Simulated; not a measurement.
# F6KYCs2, r2SCAN: a self-consistent calculation at fixed positions

Program: an electronic-structure code (development build), plane waves with its own PAW datasets. The cell is a slab in vacuum. It was generated, and needn't be a real material.

## Input

Lengths are in Å, energies in eV and positions fractional. Keys for the starting density, mixing and convergence are left out.

```yaml
crystal:
  lattice:
    - [9.61575, 0.0, 0.0]
    - [0.595773, 6.685334, 0.0]
    - [0.0, 0.0, 20.66995635]
  atoms:
    - { symbol: F, position: [0.605587, 0.385655, 0.54141276] }
    - { symbol: F, position: [0.380405, 0.617275, 0.47161708] }
    - { symbol: F, position: [0.15504, 0.387801, 0.5413269] }
    - { symbol: F, position: [0.888369, 0.655923, 0.45619001] }
    - { symbol: F, position: [0.883371, 0.103549, 0.45952129] }
    - { symbol: F, position: [0.38427, 0.165749, 0.47181314] }
    - { symbol: K, position: [0.880813, 0.380267, 0.54380999] }
    - { symbol: "Y", position: [0.378566, 0.379679, 0.5416411] }
    - { symbol: Cs, position: [0.638979, 0.886049, 0.54156742] }
    - { symbol: Cs, position: [0.135131, 0.880565, 0.5406833] }
kpoints:
  mp_grid: { grid: [2, 3, 1], shift: [0.0, 0.0, 0.0] }
magnetization:
  spin_polarized: false
scf:
  occupations: { method: fermi_dirac }
hamiltonian:
  pseudopotentials: { kind: paw }
  xc: r2scan
basis:
  ecutwfc: 500
```

## Result

- Free energy: -21642.1965 eV per cell, -2164.2196 eV per atom (its zero depends on the PAW datasets)
- Energy extrapolated to zero smearing: -21642.1500 eV per cell
- Valence electrons: 80
- k-points at the start of the run: 4
- Spin: not polarised

Electrons near each atom are the smooth valence density's integral over a sphere (radii in Å: F 0.96, K 1.40, Y 1.40, Cs 1.40). The spheres may overlap, only waves up to 11 Å⁻¹ are summed, and the values aren't ionic charges.

| Atom | Electrons |
|---|---|
| F 1 | 6.71 |
| F 2 | 6.68 |
| F 3 | 6.72 |
| F 4 | 6.62 |
| F 5 | 6.63 |
| F 6 | 6.71 |
| K 7 | 7.86 |
| Y 8 | 9.04 |
| Cs 9 | 6.65 |
| Cs 10 | 6.65 |

Long-wave Fourier components of the smooth valence density, as its integral over the cell times exp(-iG·r), in electrons:

| h k l | d, Å | Re | Im |
|---|---|---|---|
| 0 0 1 | 20.670 | -76.6 | 6.35 |
| 0 0 2 | 10.335 | 67.1 | -11.4 |
| 1 0 0 | 9.578 | -1.90 | -2.40 |
| 1 0 1 | 8.690 | 3.33 | 0.91 |
| 1 0 -1 | 8.690 | 0.70 | 4.07 |
| 1 0 2 | 7.025 | -4.75 | 0.10 |
| 1 0 -2 | 7.025 | 0.03 | -5.62 |
| 0 0 3 | 6.890 | -53.0 | 14.2 |
| 0 1 0 | 6.685 | -12.3 | -10.8 |
| 0 1 1 | 6.361 | 15.0 | 7.23 |
| 0 1 -1 | 6.361 | 8.60 | 13.8 |
| 1 1 0 | 5.726 | 0.82 | 8.08 |
| 0 1 2 | 5.613 | -16.7 | -3.21 |
| 0 1 -2 | 5.613 | -4.39 | -15.8 |

This state isn't known to be the ground state.
